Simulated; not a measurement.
# ZnSr, PBE: a self-consistent calculation at fixed positions

Program: an electronic-structure code (development build), plane waves with its own PAW datasets. The system is an isolated atom, molecule or cluster in a periodic box.

## Input

Lengths are in Å, energies in eV and positions fractional. Keys for the starting density, mixing and convergence are left out.

```yaml
crystal:
  lattice:
    - [8.347287, 0.0, 0.0]
    - [0.0, 9.518254, 0.0]
    - [0.0, 0.0, 10.022818]
  atoms:
    - { symbol: Zn, position: [0.287175, 0.61997, 0.131588] }
    - { symbol: Sr, position: [0.015945, 0.377631, 0.074145] }
kpoints:
  mp_grid: { grid: [1, 1, 1], shift: [0.0, 0.0, 0.0] }
magnetization:
  spin_polarized: false
scf:
  occupations: { method: fermi_dirac }
  lower_state_search: "off"
hamiltonian:
  pseudopotentials: { kind: paw }
  xc: pbe
basis:
  ecutwfc: 420
```

## Result

- Free energy: -6860.5373 eV per cell, -3430.2686 eV per atom (its zero depends on the PAW datasets)
- Energy extrapolated to zero smearing: -6860.5325 eV per cell
- Valence electrons: 22
- k-points at the start of the run: 1
- Spin: not polarised

Electrons near each atom are the smooth valence density's integral over a sphere (radii in Å: Zn 1.40, Sr 1.40). The spheres may overlap, only waves up to 11 Å⁻¹ are summed, and the values aren't ionic charges.

| Atom | Electrons |
|---|---|
| Zn 1 | 10.88 |
| Sr 2 | 7.89 |

Long-wave Fourier components of the smooth valence density, as its integral over the cell times exp(-iG·r), in electrons:

| h k l | d, Å | Re | Im |
|---|---|---|---|
| 0 0 1 | 10.023 | 15.8 | -12.5 |
| 0 1 0 | 9.518 | -14.7 | 1.60 |
| 1 0 0 | 8.347 | 5.93 | -11.9 |
| 0 1 1 | 6.902 | -7.60 | 8.57 |
| 0 1 -1 | 6.902 | -13.7 | -8.45 |
| 1 0 1 | 6.414 | -2.90 | -9.53 |
| 1 0 -1 | 6.414 | 13.5 | -6.26 |
| 1 1 0 | 6.276 | 2.96 | 1.13 |
| 1 -1 0 | 6.276 | -10.5 | 15.4 |
| 1 1 1 | 5.319 | 3.12 | -3.97 |
| 1 1 -1 | 5.319 | -1.38 | 3.86 |
| 1 -1 1 | 5.319 | 1.49 | 17.1 |
| 1 -1 -1 | 5.319 | -16.9 | 5.15 |
| 0 0 2 | 5.011 | 3.30 | -15.9 |

This state isn't known to be the ground state.
